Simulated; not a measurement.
# ClSe4Cu2Hg, LDA with spin-orbit coupling: a self-consistent calculation at fixed positions

Program: an electronic-structure code (development build), plane waves with its own PAW datasets. The cell is a known structure type with other elements put in, then strained and with its atoms displaced. It was generated, and needn't be a real material.

## Input

Lengths are in Å, energies in eV and positions fractional. Keys for the starting density, mixing and convergence are left out.

```yaml
crystal:
  lattice:
    - [0.013078, 5.790407, 0.001264]
    - [5.785935, 0.013078, -0.007337]
    - [2.906693, 2.900505, -5.668637]
  atoms:
    - { symbol: Cl, position: [0.501094, 0.473896, 0.066869] }
    - { symbol: Se, position: [0.37495, 0.424112, 0.698943] }
    - { symbol: Se, position: [0.595543, 0.051565, 0.310607] }
    - { symbol: Se, position: [0.901494, 0.881474, 0.68487] }
    - { symbol: Se, position: [0.17643, 0.609575, 0.268782] }
    - { symbol: Cu, position: [0.795252, 0.333176, 0.436143] }
    - { symbol: Cu, position: [0.254816, 0.777657, 0.485676] }
    - { symbol: Hg, position: [0.985001, 0.975911, 0.018277] }
kpoints:
  mp_grid: { grid: [4, 4, 3], shift: [0.0, 0.5, 0.0] }
magnetization:
  noncollinear: true
  spin_orbit: true
scf:
  occupations: { method: gaussian, width: 0.0503 }
hamiltonian:
  pseudopotentials: { kind: paw_fr }
  xc: lda
basis:
  ecutwfc: 420
```

## Result

- Free energy: -49249.1807 eV per cell, -6156.1476 eV per atom (its zero depends on the PAW datasets)
- Energy extrapolated to zero smearing: -49249.1761 eV per cell
- Valence electrons: 129
- k-points at the start of the run: 24
- Spin: spinor wavefunctions, with every site's spin moment under 0.01 μB

Electrons near each atom are the smooth valence density's integral over a sphere (radii in Å: Cl 1.28, Se 1.40, Cu 1.40, Hg 1.40). The spheres may overlap, only waves up to 11 Å⁻¹ are summed, and the values aren't ionic charges.

| Atom | Electrons |
|---|---|
| Cl 1 | 6.18 |
| Se 2 | 14.91 |
| Se 3 | 15.19 |
| Se 4 | 14.95 |
| Se 5 | 15.17 |
| Cu 6 | 18.43 |
| Cu 7 | 19.35 |
| Hg 8 | 18.58 |

Long-wave Fourier components of the smooth valence density, as its integral over the cell times exp(-iG·r), in electrons:

| h k l | d, Å | Re | Im |
|---|---|---|---|
| 0 0 1 | 5.666 | -28.1 | -13.2 |
| 0 1 1 | 5.158 | 10.4 | -3.10 |
| 1 0 0 | 5.157 | 11.8 | -5.36 |
| 1 0 1 | 5.155 | 11.9 | 5.92 |
| 0 1 0 | 5.148 | 5.94 | 11.0 |
| 1 1 1 | 4.102 | -12.5 | 5.42 |
| 1 -1 0 | 4.084 | -11.0 | 3.09 |
| 1 1 2 | 3.325 | 50.7 | -44.6 |
| 1 1 0 | 3.320 | 43.7 | 32.4 |
| 1 -1 -1 | 3.316 | 39.1 | -43.7 |
| 1 -1 1 | 3.309 | 46.2 | 47.4 |
| 0 1 2 | 3.167 | 20.4 | 1.63 |
| 1 0 -1 | 3.164 | 5.93 | -1.24 |
| 1 0 2 | 3.163 | 5.26 | -0.90 |

This state isn't known to be the ground state.
